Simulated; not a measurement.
# Tl4Se4, LDA with spin-orbit coupling: a self-consistent calculation at fixed positions

Program: an electronic-structure code (development build), plane waves with its own PAW datasets. The cell is a crystal's, with a point defect. It was generated, and needn't be a real material.

## Input

Lengths are in Å, energies in eV and positions fractional. Keys for the starting density, mixing and convergence are left out.

```yaml
crystal:
  lattice:
    - [-3.984486, 3.958622, 3.420896]
    - [3.99449, -3.96852, 3.443793]
    - [3.989064, 3.973098, -3.432284]
  atoms:
    - { symbol: Tl, position: [0.219333, 0.205834, 0.979] }
    - { symbol: Se, position: [0.78416, 0.771179, 0.975926] }
    - { symbol: Tl, position: [0.723397, 0.205489, 0.431783] }
    - { symbol: Tl, position: [0.254325, 0.761806, 0.50849] }
    - { symbol: Tl, position: [0.644538, 0.141395, 0.836074] }
    - { symbol: Se, position: [0.184957, 0.317073, 0.499224] }
    - { symbol: Se, position: [0.296669, 0.798169, 0.099345] }
    - { symbol: Se, position: [0.850646, 0.676092, 0.521265] }
kpoints:
  mp_grid: { grid: [4, 4, 3], shift: [0.5, 0.0, 0.0] }
magnetization:
  noncollinear: true
  spin_orbit: true
scf:
  occupations: { method: methfessel_paxton, width: 0.0562 }
hamiltonian:
  pseudopotentials: { kind: paw_fr }
  xc: lda
basis:
  ecutwfc: 420
```

## Result

- Free energy: -66254.0689 eV per cell, -8281.7586 eV per atom (its zero depends on the PAW datasets)
- Energy extrapolated to zero smearing: -66254.0690 eV per cell
- Valence electrons: 116
- k-points at the start of the run: 24
- Spin: spinor wavefunctions, with every site's spin moment under 0.01 μB

Electrons near each atom are the smooth valence density's integral over a sphere (radii in Å: Tl 1.40, Se 1.40). The spheres may overlap, only waves up to 11 Å⁻¹ are summed, and the values aren't ionic charges.

| Atom | Electrons |
|---|---|
| Tl 1 | 11.20 |
| Se 2 | 14.66 |
| Tl 3 | 11.44 |
| Tl 4 | 11.60 |
| Tl 5 | 11.44 |
| Se 6 | 14.84 |
| Se 7 | 14.86 |
| Se 8 | 14.97 |

Long-wave Fourier components of the smooth valence density, as its integral over the cell times exp(-iG·r), in electrons:

| h k l | d, Å | Re | Im |
|---|---|---|---|
| 0 0 1 | 5.630 | -6.92 | 2.28 |
| 1 -1 0 | 5.623 | -5.03 | -3.40 |
| 0 1 0 | 5.213 | 6.88 | 9.33 |
| 0 1 -1 | 5.198 | 12.3 | 7.78 |
| 1 0 -1 | 5.198 | -1.27 | 0.10 |
| 1 0 0 | 5.183 | 6.31 | -3.40 |
| 1 -1 -1 | 3.992 | 6.93 | -7.13 |
| 1 -1 1 | 3.966 | 10.9 | 6.25 |
| 1 1 -1 | 3.432 | 9.46 | 5.42 |
| 1 -2 0 | 3.168 | -30.6 | 4.66 |
| 0 1 1 | 3.167 | 21.4 | 10.2 |
| 1 0 -2 | 3.164 | 34.9 | -4.20 |
| 1 -2 1 | 3.158 | 31.7 | -4.92 |
| 2 -1 -1 | 3.158 | -20.5 | 10.1 |

This state isn't known to be the ground state.
